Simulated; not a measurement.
# Bi4Pt6S4, PBE: a self-consistent calculation at fixed positions

Program: an electronic-structure code (development build), plane waves with its own PAW datasets. The cell is strained, with displaced atoms. It was generated, and needn't be a real material.

## Input

Lengths are in Å, energies in eV and positions fractional. Keys for the starting density, mixing and convergence are left out.

```yaml
crystal:
  lattice:
    - [-4.256863, 4.227893, 4.327897]
    - [4.173103, -4.216309, 4.232553]
    - [4.293679, 4.253125, -4.316313]
  atoms:
    - { symbol: Bi, position: [0.517665, 0.000408, 0.498667] }
    - { symbol: Bi, position: [0.031173, 0.050972, 0.998071] }
    - { symbol: Bi, position: [0.993692, 0.503821, 0.520769] }
    - { symbol: Bi, position: [0.469273, 0.486299, 0.994283] }
    - { symbol: Pt, position: [0.2305, 0.510523, 0.260965] }
    - { symbol: Pt, position: [0.780259, 0.99059, 0.213172] }
    - { symbol: Pt, position: [0.240588, 0.246739, 0.513402] }
    - { symbol: Pt, position: [0.218222, 0.743662, 0.963938] }
    - { symbol: Pt, position: [0.576494, 0.310177, 0.269889] }
    - { symbol: Pt, position: [0.979677, 0.216522, 0.753927] }
    - { symbol: S, position: [0.996724, 0.527259, 0.036441] }
    - { symbol: S, position: [0.031059, 0.937475, 0.521849] }
    - { symbol: S, position: [0.560237, 0.559176, 0.555472] }
    - { symbol: S, position: [0.496935, 0.019911, 0.950171] }
kpoints:
  mp_grid: { grid: [3, 3, 3], shift: [0.0, 0.5, 0.5] }
magnetization:
  spin_polarized: false
scf:
  occupations: { method: methfessel_paxton, width: 0.11 }
  lower_state_search: "off"
hamiltonian:
  pseudopotentials: { kind: paw }
  xc: pbe
basis:
  ecutwfc: 420
```

## Result

- Free energy: -128334.2755 eV per cell, -9166.7340 eV per atom (its zero depends on the PAW datasets)
- Energy extrapolated to zero smearing: -128334.2749 eV per cell
- Valence electrons: 192
- k-points at the start of the run: 14
- Spin: not polarised

Electrons near each atom are the smooth valence density's integral over a sphere (radii in Å: Bi 1.40, Pt 1.40, S 1.32). The spheres may overlap, only waves up to 11 Å⁻¹ are summed, and the values aren't ionic charges.

| Atom | Electrons |
|---|---|
| Bi 1 | 12.67 |
| Bi 2 | 12.88 |
| Bi 3 | 12.87 |
| Bi 4 | 12.73 |
| Pt 5 | 17.39 |
| Pt 6 | 16.87 |
| Pt 7 | 16.99 |
| Pt 8 | 17.14 |
| Pt 9 | 17.20 |
| Pt 10 | 17.18 |
| S 11 | 6.00 |
| S 12 | 5.36 |
| S 13 | 5.36 |
| S 14 | 5.43 |

Long-wave Fourier components of the smooth valence density, as its integral over the cell times exp(-iG·r), in electrons:

| h k l | d, Å | Re | Im |
|---|---|---|---|
| 1 0 -1 | 6.079 | -4.65 | -26.3 |
| 1 0 0 | 6.033 | 10.9 | -24.0 |
| 0 0 1 | 6.018 | 0.70 | -21.2 |
| 0 1 -1 | 6.016 | 3.48 | 15.2 |
| 1 -1 0 | 5.965 | 0.10 | 27.8 |
| 0 1 0 | 5.960 | -3.38 | -28.8 |
| 1 1 -1 | 4.280 | 2.87 | 9.03 |
| 1 -1 1 | 4.240 | 1.30 | 4.99 |
| 1 -1 -1 | 4.233 | 1.41 | 3.79 |
| 1 1 -2 | 3.507 | -16.7 | -28.2 |
| 2 0 -1 | 3.504 | 8.55 | -23.2 |
| 1 0 -2 | 3.495 | -11.2 | -23.4 |
| 0 1 -2 | 3.485 | 5.09 | 21.3 |
| 2 -1 -1 | 3.478 | -13.6 | 33.2 |

This state isn't known to be the ground state.
